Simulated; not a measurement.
# Ni4Cl3Mn3N, a composed functional: a self-consistent calculation at fixed positions

Program: an electronic-structure code (development build), plane waves with its own PAW datasets. The cell is a stack of two films. It was generated, and needn't be a real material.

## Input

Lengths are in Å, energies in eV and positions fractional. Keys for the starting density, mixing and convergence are left out.

```yaml
crystal:
  lattice:
    - [3.738347, -0.011398, -0.009588]
    - [0.929565, -3.500742, -0.008797]
    - [-0.032207, 0.023159, 12.527822]
  atoms:
    - { symbol: Ni, position: [0.179447, 0.43314, 0.081958], spin: 2.0 }
    - { symbol: Ni, position: [0.50695, 0.773851, 0.298562], spin: 2.0 }
    - { symbol: Ni, position: [0.854688, 0.145569, 0.499468], spin: 2.0 }
    - { symbol: Cl, position: [0.515569, 0.80227, 0.12954] }
    - { symbol: Cl, position: [0.852647, 0.10747, 0.353805] }
    - { symbol: Cl, position: [0.206789, 0.462663, 0.56754] }
    - { symbol: Ni, position: [0.454989, 0.199173, 0.727653], spin: 2.0 }
    - { symbol: Mn, position: [0.510604, 0.646402, 0.890978], spin: 4.5 }
    - { symbol: Mn, position: [0.973792, 0.665417, 0.726095], spin: 4.5 }
    - { symbol: Mn, position: [0.027193, 0.174873, 0.888558], spin: 4.5 }
    - { symbol: "N", position: [0.991836, 0.68158, 0.901667] }
kpoints:
  mp_grid: { grid: [5, 5, 2], shift: [0.0, 0.5, 0.5] }
magnetization:
  spin_polarized: true
scf:
  occupations: { method: fermi_dirac, width: 0.0437 }
hamiltonian:
  pseudopotentials: { kind: paw }
  xc: { exchange: b88, correlation: pbe }
total_charge: 2
basis:
  ecutwfc: 420
```

## Result

- Free energy: -38762.2934 eV per cell, -3523.8449 eV per atom (its zero depends on the PAW datasets)
- Energy extrapolated to zero smearing: -38762.2600 eV per cell
- Valence electrons: 141
- k-points at the start of the run: 25
- Spin: collinear
- Total spin moment of the cell: about 1.4 μB

Electrons near each atom are the smooth valence density's integral over a sphere (radii in Å: Ni 1.38, Cl 1.28, Mn 1.40, N 1.02). The spheres may overlap, only waves up to 11 Å⁻¹ are summed, and the values aren't ionic charges. The spin moments are the program's own, from other spheres that don't overlap.

| Atom | Electrons | Spin moment, μB |
|---|---|---|
| Ni 1 | 17.30 | -0.89 |
| Ni 2 | 17.52 | -1.09 |
| Ni 3 | 18.10 | -0.64 |
| Cl 4 | 6.35 | -0.10 |
| Cl 5 | 6.75 | -0.10 |
| Cl 6 | 6.36 | -0.02 |
| Ni 7 | 17.73 | 0.58 |
| Mn 8 | 15.18 | 2.30 |
| Mn 9 | 14.57 | 3.15 |
| Mn 10 | 15.47 | -1.97 |
| N 11 | 5.17 | -0.02 |

Long-wave Fourier components of the smooth valence density, as its integral over the cell times exp(-iG·r), in electrons:

| h k l | d, Å | Re | Im |
|---|---|---|---|
| 0 0 1 | 12.528 | 8.65 | 20.4 |
| 0 0 2 | 6.264 | -8.91 | 13.1 |
| 0 0 3 | 4.176 | -4.92 | -6.39 |
| 1 0 0 | 3.610 | 0.88 | -4.48 |
| 0 1 0 | 3.498 | -6.03 | -4.57 |
| 1 0 -1 | 3.473 | -3.07 | -32.9 |
| 1 0 1 | 3.465 | 0.27 | -10.1 |
| 0 1 -1 | 3.372 | -35.1 | 13.1 |
| 0 1 1 | 3.366 | -5.91 | 5.70 |
| 1 0 -2 | 3.133 | 42.7 | 6.91 |
| 0 0 4 | 3.132 | 2.99 | -6.81 |
| 1 0 2 | 3.122 | 10.8 | -1.23 |
| 0 1 -2 | 3.059 | 7.51 | -33.5 |
| 0 1 2 | 3.049 | -13.1 | -6.33 |

This state isn't known to be the ground state.
